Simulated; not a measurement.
# NaH2, LDA: a self-consistent calculation at fixed positions

Program: an electronic-structure code (development build), plane waves with its own PAW datasets. The cell is a crystal's, with a point defect. It was generated, and needn't be a real material.

## Input

Lengths are in Å, energies in eV and positions fractional. Keys for the starting density, mixing and convergence are left out.

```yaml
crystal:
  lattice:
    - [-2.398169, 5.021944, 2.473394]
    - [2.476904, 0.05703, 2.438068]
    - [2.451314, 2.496234, 0.082621]
  atoms:
    - { symbol: Na, position: [0.503157, 0.498504, 0.003344] }
    - { symbol: H, position: [0.252011, 0.776003, 0.477769] }
    - { symbol: H, position: [0.751387, 0.260627, 0.492925] }
kpoints:
  mp_grid: { grid: [3, 6, 6], shift: [0.5, 0.5, 0.0] }
magnetization:
  spin_polarized: false
scf:
  occupations: { method: fermi_dirac }
  lower_state_search: "off"
hamiltonian:
  pseudopotentials: { kind: paw }
  xc: lda
basis:
  ecutwfc: 420
```

## Result

- Free energy: -1495.2904 eV per cell, -498.4301 eV per atom (its zero depends on the PAW datasets)
- Energy extrapolated to zero smearing: -1495.2481 eV per cell
- Valence electrons: 11
- k-points at the start of the run: 54
- Spin: not polarised

Electrons near each atom are the smooth valence density's integral over a sphere (radii in Å: Na 1.40, H 0.66). The spheres may overlap, only waves up to 11 Å⁻¹ are summed, and the values aren't ionic charges.

| Atom | Electrons |
|---|---|
| Na 1 | 8.25 |
| H 2 | 0.48 |
| H 3 | 0.49 |

Long-wave Fourier components of the smooth valence density, as its integral over the cell times exp(-iG·r), in electrons:

| h k l | d, Å | Re | Im |
|---|---|---|---|
| 1 0 0 | 5.662 | -7.94 | 0.16 |
| 0 1 1 | 2.985 | -6.60 | 0.08 |
| 1 0 1 | 2.949 | -6.64 | 0.26 |
| 0 1 0 | 2.900 | -6.46 | -0.08 |
| 1 1 1 | 2.893 | 5.30 | -0.16 |
| 2 0 0 | 2.831 | 5.32 | -0.23 |
| 1 -1 0 | 2.805 | 5.27 | -0.32 |
| 0 0 1 | 2.765 | 5.27 | -0.24 |
| 2 0 1 | 2.488 | 7.13 | -0.30 |
| 1 -1 -1 | 2.444 | 7.05 | -0.04 |
| 1 1 0 | 2.404 | 6.95 | -0.18 |
| 2 1 1 | 2.300 | -5.76 | 0.29 |
| 2 -1 0 | 2.249 | -5.73 | 0.29 |
| 1 0 -1 | 2.187 | -5.56 | -0.02 |

This state isn't known to be the ground state.
